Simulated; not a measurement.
# Se4Tb4Bi4, a composed functional: a self-consistent calculation at fixed positions

Program: an electronic-structure code (development build), plane waves with its own PAW datasets. The cell is a known structure type with other elements put in, at an estimated volume. It was generated, and needn't be a real material.

## Input

Lengths are in Å, energies in eV and positions fractional. Keys for the starting density, mixing and convergence are left out.

```yaml
crystal:
  lattice:
    - [8.66199, 0.0, 0.0]
    - [0.0, 4.105111, 0.0]
    - [-0.646528, 0.0, 9.557402]
  atoms:
    - { symbol: Se, position: [0.097, 0.0389, 0.1814] }
    - { symbol: Se, position: [0.403, 0.5389, 0.3186] }
    - { symbol: Se, position: [0.903, 0.9611, 0.8186] }
    - { symbol: Se, position: [0.597, 0.4611, 0.6814] }
    - { symbol: Tb, position: [0.2758, 0.4894, 0.9181] }
    - { symbol: Tb, position: [0.2242, 0.9894, 0.5819] }
    - { symbol: Tb, position: [0.7242, 0.5106, 0.0819] }
    - { symbol: Tb, position: [0.7758, 0.0106, 0.4181] }
    - { symbol: Bi, position: [0.3579, 0.1378, 0.1392] }
    - { symbol: Bi, position: [0.1421, 0.6378, 0.3608] }
    - { symbol: Bi, position: [0.6421, 0.8622, 0.8608] }
    - { symbol: Bi, position: [0.8579, 0.3622, 0.6392] }
kpoints:
  mp_grid: { grid: [2, 5, 2], shift: [0.5, 0.0, 0.5] }
magnetization:
  spin_polarized: false
scf:
  occupations: { method: gaussian, width: 0.0573 }
  lower_state_search: standard
hamiltonian:
  pseudopotentials: { kind: paw }
  xc: { exchange: r2scan, correlation: pbe }
basis:
  ecutwfc: 500
```

## Result

- Free energy: -111336.6631 eV per cell, -9278.0553 eV per atom (its zero depends on the PAW datasets)
- Energy extrapolated to zero smearing: -111336.6435 eV per cell
- Valence electrons: 200
- k-points at the start of the run: 6
- Spin: not polarised

Electrons near each atom are the smooth valence density's integral over a sphere (radii in Å: Se 1.40, Tb 1.40, Bi 1.40). The spheres may overlap, only waves up to 11 Å⁻¹ are summed, and the values aren't ionic charges.

| Atom | Electrons |
|---|---|
| Se 1 | 15.45 |
| Se 2 | 15.45 |
| Se 3 | 15.45 |
| Se 4 | 15.45 |
| Tb 5 | 16.87 |
| Tb 6 | 16.87 |
| Tb 7 | 16.87 |
| Tb 8 | 16.87 |
| Bi 9 | 13.33 |
| Bi 10 | 13.33 |
| Bi 11 | 13.33 |
| Bi 12 | 13.33 |

Long-wave Fourier components of the smooth valence density, as its integral over the cell times exp(-iG·r), in electrons:

| h k l | d, Å | Re | Im |
|---|---|---|---|
| 1 0 -1 | 6.637 | 18.5 | 0.00 |
| 1 0 1 | 6.205 | -38.3 | 0.00 |
| 0 0 2 | 4.779 | -11.9 | 0.00 |
| 2 0 0 | 4.321 | -45.7 | 0.00 |
| 0 1 1 | 3.772 | -10.1 | 0.00 |
| 0 1 -1 | 3.772 | -10.1 | 0.00 |
| 1 1 0 | 3.708 | 32.2 | 0.00 |
| 1 -1 0 | 3.708 | 32.2 | 0.00 |
| 1 1 -1 | 3.491 | -24.3 | 0.00 |
| 1 -1 -1 | 3.491 | 24.3 | 0.00 |
| 1 1 1 | 3.424 | -15.2 | 0.00 |
| 1 -1 1 | 3.424 | 15.2 | 0.00 |
| 2 0 -2 | 3.318 | -20.5 | 0.00 |
| 0 1 2 | 3.114 | -30.2 | 0.00 |

This state isn't known to be the ground state.
